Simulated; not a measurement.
# Ge2ErCo2, PBE: a self-consistent calculation at fixed positions

Program: an electronic-structure code (development build), plane waves with its own PAW datasets. The cell is disordered. It was generated, and needn't be a real material.

## Input

Lengths are in Å, energies in eV and positions fractional. Keys for the starting density, mixing and convergence are left out.

```yaml
crystal:
  lattice:
    - [4.755719, -0.368369, 0.565475]
    - [-0.045198, 5.072739, 0.034234]
    - [-1.284593, 0.243802, 3.331786]
  atoms:
    - { symbol: Ge, position: [0.511292, 0.769908, 0.359235] }
    - { symbol: Ge, position: [0.26415, 0.158303, 0.331143] }
    - { symbol: Er, position: [0.071793, 0.551064, 0.688407] }
    - { symbol: Co, position: [0.852722, 0.020066, 0.833457] }
    - { symbol: Co, position: [0.626074, 0.394527, 0.055852] }
kpoints:
  mp_grid: { grid: [4, 4, 5], shift: [0.5, 0.0, 0.5] }
magnetization:
  spin_polarized: false
scf:
  occupations: { method: fermi_dirac }
  lower_state_search: "off"
hamiltonian:
  pseudopotentials: { kind: paw }
  xc: pbe
basis:
  ecutwfc: 420
```

## Result

- Free energy: -30927.4997 eV per cell, -6185.4999 eV per atom (its zero depends on the PAW datasets)
- Energy extrapolated to zero smearing: -30927.1707 eV per cell
- Valence electrons: 84
- k-points at the start of the run: 40
- Spin: not polarised

Electrons near each atom are the smooth valence density's integral over a sphere (radii in Å: Ge 1.40, Er 1.40, Co 1.39). The spheres may overlap, only waves up to 11 Å⁻¹ are summed, and the values aren't ionic charges.

| Atom | Electrons |
|---|---|
| Ge 1 | 13.15 |
| Ge 2 | 13.10 |
| Er 3 | 20.17 |
| Co 4 | 16.55 |
| Co 5 | 16.63 |

Long-wave Fourier components of the smooth valence density, as its integral over the cell times exp(-iG·r), in electrons:

| h k l | d, Å | Re | Im |
|---|---|---|---|
| 0 1 0 | 5.046 | -6.50 | -3.55 |
| 1 0 0 | 4.639 | 2.02 | 3.75 |
| 1 -1 0 | 3.536 | 0.23 | 4.42 |
| 0 0 1 | 3.459 | 1.76 | 4.55 |
| 1 1 0 | 3.306 | 0.30 | 3.75 |
| 1 0 -1 | 3.172 | 4.78 | -10.2 |
| 0 1 1 | 2.934 | -6.32 | -15.8 |
| 1 -1 -1 | 2.815 | 19.2 | 4.19 |
| 0 1 -1 | 2.778 | 3.72 | -7.74 |
| 1 1 -1 | 2.572 | 49.5 | 4.33 |
| 0 2 0 | 2.523 | 12.1 | -5.21 |
| 1 0 1 | 2.494 | -9.49 | 44.4 |
| 2 0 0 | 2.320 | 4.29 | -9.41 |
| 1 -2 0 | 2.282 | 36.6 | 25.2 |

This state isn't known to be the ground state.
